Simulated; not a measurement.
# S8Pd4Pt, PBE: a self-consistent calculation at fixed positions

Program: an electronic-structure code (development build), plane waves with its own PAW datasets. The cell is a crystal's, with a point defect. It was generated, and needn't be a real material.

## Input

Lengths are in Å, energies in eV and positions fractional. Keys for the starting density, mixing and convergence are left out.

```yaml
crystal:
  lattice:
    - [5.635059, 0.166029, -0.01602]
    - [0.168492, 5.913227, -0.170409]
    - [-0.022097, -0.23161, 7.667126]
  atoms:
    - { symbol: S, position: [0.098876, 0.105738, 0.42271] }
    - { symbol: S, position: [0.402459, 0.88017, 0.92198] }
    - { symbol: S, position: [0.619974, 0.388009, 0.564414] }
    - { symbol: S, position: [0.895315, 0.640578, 0.054271] }
    - { symbol: S, position: [0.901623, 0.873241, 0.566478] }
    - { symbol: S, position: [0.604952, 0.114968, 0.064932] }
    - { symbol: S, position: [0.385583, 0.609609, 0.441057] }
    - { symbol: S, position: [0.124897, 0.394714, 0.919901] }
    - { symbol: Pd, position: [0.013257, 0.997826, 0.001342] }
    - { symbol: Pd, position: [0.504058, 0.02725, 0.483349] }
    - { symbol: Pd, position: [0.506145, 0.495207, 0.006777] }
    - { symbol: Pd, position: [0.013389, 0.500053, 0.511266] }
    - { symbol: Pt, position: [0.258373, 0.71746, 0.703613] }
kpoints:
  mp_grid: { grid: [3, 3, 3], shift: [0.0, 0.5, 0.5] }
magnetization:
  spin_polarized: false
scf:
  occupations: { method: fermi_dirac }
  lower_state_search: "off"
hamiltonian:
  pseudopotentials: { kind: paw }
  xc: pbe
basis:
  ecutwfc: 420
```

## Result

- Free energy: -47630.1183 eV per cell, -3663.8553 eV per atom (its zero depends on the PAW datasets)
- Energy extrapolated to zero smearing: -47630.0239 eV per cell
- Valence electrons: 138
- k-points at the start of the run: 14
- Spin: not polarised

Electrons near each atom are the smooth valence density's integral over a sphere (radii in Å: S 1.32, Pd 1.40, Pt 1.40). The spheres may overlap, only waves up to 11 Å⁻¹ are summed, and the values aren't ionic charges.

| Atom | Electrons |
|---|---|
| S 1 | 5.38 |
| S 2 | 5.96 |
| S 3 | 5.52 |
| S 4 | 5.44 |
| S 5 | 5.52 |
| S 6 | 5.42 |
| S 7 | 5.73 |
| S 8 | 5.40 |
| Pd 9 | 17.37 |
| Pd 10 | 17.35 |
| Pd 11 | 17.38 |
| Pd 12 | 17.69 |
| Pt 13 | 17.60 |

Long-wave Fourier components of the smooth valence density, as its integral over the cell times exp(-iG·r), in electrons:

| h k l | d, Å | Re | Im |
|---|---|---|---|
| 0 0 1 | 7.657 | -4.77 | 15.4 |
| 0 1 0 | 5.898 | -3.31 | 13.5 |
| 1 0 0 | 5.628 | -0.71 | -17.1 |
| 0 1 -1 | 4.811 | 16.0 | 4.50 |
| 0 1 1 | 4.545 | -12.5 | -7.14 |
| 1 0 -1 | 4.542 | -14.4 | 2.14 |
| 1 0 1 | 4.528 | 13.4 | 6.29 |
| 1 1 0 | 4.194 | 14.1 | 6.33 |
| 1 -1 0 | 3.959 | -12.3 | -0.14 |
| 0 0 2 | 3.829 | 61.1 | -6.47 |
| 1 1 -1 | 3.749 | 36.1 | -15.4 |
| 1 1 1 | 3.612 | 32.8 | 6.81 |
| 1 -1 1 | 3.571 | 38.9 | -14.3 |
| 1 -1 -1 | 3.465 | 45.5 | 10.2 |

This state isn't known to be the ground state.
